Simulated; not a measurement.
# Ir2Al14, a composed functional: a self-consistent calculation at fixed positions

Program: an electronic-structure code (development build), plane waves with its own PAW datasets. The cell is a known structure type with other elements put in, at an estimated volume. It was generated, and needn't be a real material.

## Input

Lengths are in Å, energies in eV and positions fractional. Keys for the starting density, mixing and convergence are left out.

```yaml
crystal:
  lattice:
    - [3.062332, 0.0, 0.0]
    - [1.531166, -5.024229, 0.0]
    - [0.0, 0.0, -16.179997]
  atoms:
    - { symbol: Ir, position: [0.148, 0.704, 0.75] }
    - { symbol: Ir, position: [0.852, 0.296, 0.25] }
    - { symbol: Al, position: [0.438, 0.124, 0.75] }
    - { symbol: Al, position: [0.562, 0.876, 0.25] }
    - { symbol: Al, position: [0.2448, 0.5104, 0.3546] }
    - { symbol: Al, position: [0.7552, 0.4896, 0.8546] }
    - { symbol: Al, position: [0.7552, 0.4896, 0.6454] }
    - { symbol: Al, position: [0.2448, 0.5104, 0.1454] }
    - { symbol: Al, position: [0.02, 0.96, 0.891] }
    - { symbol: Al, position: [0.98, 0.04, 0.391] }
    - { symbol: Al, position: [0.98, 0.04, 0.109] }
    - { symbol: Al, position: [0.02, 0.96, 0.609] }
    - { symbol: Al, position: [0.3577, 0.2846, 0.9874] }
    - { symbol: Al, position: [0.6423, 0.7154, 0.4874] }
    - { symbol: Al, position: [0.6423, 0.7154, 0.0126] }
    - { symbol: Al, position: [0.3577, 0.2846, 0.5126] }
kpoints:
  mp_grid: { grid: [6, 4, 2], shift: [0.5, 0.0, 0.0] }
magnetization:
  spin_polarized: false
scf:
  occupations: { method: fermi_dirac }
  lower_state_search: "off"
hamiltonian:
  pseudopotentials: { kind: paw }
  xc:
    exchange: { pbe: { weight: 1.0, kappa: 0.573, mu: 0.23 } }
    correlation: pbe
basis:
  ecutwfc: 420
```

## Result

- Free energy: -31398.8714 eV per cell, -1962.4295 eV per atom (its zero depends on the PAW datasets)
- Energy extrapolated to zero smearing: -31398.7617 eV per cell
- Valence electrons: 76
- k-points at the start of the run: 24
- Spin: not polarised

Electrons near each atom are the smooth valence density's integral over a sphere (radii in Å: Ir 1.40, Al 1.40). The spheres may overlap, only waves up to 11 Å⁻¹ are summed, and the values aren't ionic charges.

| Atom | Electrons |
|---|---|
| Ir 1 | 16.26 |
| Ir 2 | 16.26 |
| Al 3 | 2.20 |
| Al 4 | 2.20 |
| Al 5 | 2.35 |
| Al 6 | 2.35 |
| Al 7 | 2.35 |
| Al 8 | 2.35 |
| Al 9 | 2.27 |
| Al 10 | 2.27 |
| Al 11 | 2.27 |
| Al 12 | 2.27 |
| Al 13 | 2.25 |
| Al 14 | 2.25 |
| Al 15 | 2.25 |
| Al 16 | 2.25 |

Long-wave Fourier components of the smooth valence density, as its integral over the cell times exp(-iG·r), in electrons:

| h k l | d, Å | Re | Im |
|---|---|---|---|
| 0 0 2 | 8.090 | -27.2 | 0.00 |
| 0 1 0 | 5.024 | -7.23 | 0.00 |
| 0 1 1 | 4.798 | -24.2 | 0.00 |
| 0 1 -1 | 4.798 | 24.2 | 0.00 |
| 0 1 2 | 4.268 | 6.72 | 0.00 |
| 0 1 -2 | 4.268 | 6.72 | 0.00 |
| 0 0 4 | 4.045 | 23.4 | 0.00 |
| 0 1 3 | 3.676 | 21.5 | 0.00 |
| 0 1 -3 | 3.676 | -21.5 | 0.00 |
| 0 1 4 | 3.151 | -5.68 | 0.00 |
| 0 1 -4 | 3.151 | -5.68 | 0.00 |
| 1 0 0 | 2.929 | 11.6 | 0.00 |
| 1 1 0 | 2.929 | 11.6 | 0.00 |
| 1 0 1 | 2.882 | 14.6 | 0.00 |

This state isn't known to be the ground state.
